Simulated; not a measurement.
# Fe16B8, a composed functional: a self-consistent calculation at fixed positions

Program: an electronic-structure code (development build), plane waves with its own PAW datasets. The cell is strained, with displaced atoms. It was generated, and needn't be a real material.

## Input

Lengths are in Å, energies in eV and positions fractional. Keys for the starting density, mixing and convergence are left out.

```yaml
crystal:
  lattice:
    - [-2.631863, 2.540609, 6.41424]
    - [5.090619, -0.045928, 4.225178]
    - [-0.033136, 5.086458, -0.015384]
  atoms:
    - { symbol: Fe, position: [0.032382, 0.215926, 0.141731] }
    - { symbol: Fe, position: [0.060432, 0.67189, 0.611303] }
    - { symbol: Fe, position: [0.551503, 0.424083, 0.852898] }
    - { symbol: Fe, position: [0.521796, 0.949035, 0.428975] }
    - { symbol: Fe, position: [0.310234, 0.290164, 0.712913] }
    - { symbol: Fe, position: [0.28022, 0.812546, 0.178019] }
    - { symbol: Fe, position: [0.788367, 0.093633, 0.929725] }
    - { symbol: Fe, position: [0.77204, 0.558137, 0.41108] }
    - { symbol: Fe, position: [0.228283, 0.406621, 0.211559] }
    - { symbol: Fe, position: [0.172196, 0.950384, 0.733503] }
    - { symbol: Fe, position: [0.702718, 0.171433, 0.513301] }
    - { symbol: Fe, position: [0.733909, 0.660959, 0.96537] }
    - { symbol: Fe, position: [0.464174, 0.081905, 0.941803] }
    - { symbol: Fe, position: [0.476579, 0.550208, 0.434386] }
    - { symbol: Fe, position: [0.971999, 0.288848, 0.653197] }
    - { symbol: Fe, position: [0.961401, 0.80283, 0.166127] }
    - { symbol: B, position: [0.247704, 0.157778, 0.386322] }
    - { symbol: B, position: [0.243189, 0.632243, 0.878182] }
    - { symbol: B, position: [0.762078, 0.361496, 0.106297] }
    - { symbol: B, position: [0.74956, 0.899556, 0.634456] }
    - { symbol: B, position: [0.014001, 0.980458, 0.51657] }
    - { symbol: B, position: [0.998327, 0.519944, 0.993823] }
    - { symbol: B, position: [0.511492, 0.251693, 0.251675] }
    - { symbol: B, position: [0.487431, 0.776012, 0.756128] }
kpoints:
  mp_grid: { grid: [3, 3, 4], shift: [0.5, 0.5, 0.5] }
magnetization:
  spin_polarized: false
scf:
  occupations: { method: methfessel_paxton, width: 0.1187 }
  lower_state_search: "off"
hamiltonian:
  pseudopotentials: { kind: paw }
  xc: { exchange: r2scan, correlation: pbesol }
basis:
  ecutwfc: 500
```

## Result

- Free energy: -73084.8537 eV per cell, -3045.2022 eV per atom (its zero depends on the PAW datasets)
- Energy extrapolated to zero smearing: -73084.8505 eV per cell
- Valence electrons: 280
- k-points at the start of the run: 18
- Spin: not polarised

Electrons near each atom are the smooth valence density's integral over a sphere (radii in Å: Fe 1.40, B 1.15). The spheres may overlap, only waves up to 11 Å⁻¹ are summed, and the values aren't ionic charges.

| Atom | Electrons |
|---|---|
| Fe 1 | 16.36 |
| Fe 2 | 16.25 |
| Fe 3 | 16.40 |
| Fe 4 | 16.30 |
| Fe 5 | 16.49 |
| Fe 6 | 16.19 |
| Fe 7 | 16.72 |
| Fe 8 | 16.40 |
| Fe 9 | 16.60 |
| Fe 10 | 16.51 |
| Fe 11 | 16.67 |
| Fe 12 | 16.23 |
| Fe 13 | 16.62 |
| Fe 14 | 16.34 |
| Fe 15 | 16.52 |
| Fe 16 | 16.32 |
| B 17 | 3.34 |
| B 18 | 3.11 |
| B 19 | 3.36 |
| B 20 | 3.17 |
| B 21 | 3.38 |
| B 22 | 3.27 |
| B 23 | 3.19 |
| B 24 | 3.01 |

Long-wave Fourier components of the smooth valence density, as its integral over the cell times exp(-iG·r), in electrons:

| h k l | d, Å | Re | Im |
|---|---|---|---|
| 1 0 0 | 6.612 | 0.24 | 0.59 |
| 0 1 0 | 6.308 | -1.00 | -14.3 |
| 1 1 0 | 5.459 | 2.96 | 1.95 |
| 1 0 1 | 4.753 | 2.40 | -5.80 |
| 0 0 1 | 4.741 | -1.23 | 6.75 |
| 0 1 -1 | 4.032 | -10.0 | -10.6 |
| 1 -1 0 | 4.001 | 1.13 | -11.3 |
| 1 1 1 | 3.982 | -8.22 | 10.7 |
| 1 -1 1 | 3.634 | 32.0 | -4.09 |
| 0 1 1 | 3.587 | 35.3 | 5.86 |
| 2 1 0 | 3.376 | 8.42 | -2.25 |
| 2 0 1 | 3.337 | -2.42 | 15.0 |
| 1 0 -1 | 3.325 | 8.58 | 2.89 |
| 2 0 0 | 3.306 | 3.02 | -6.08 |

This state isn't known to be the ground state.
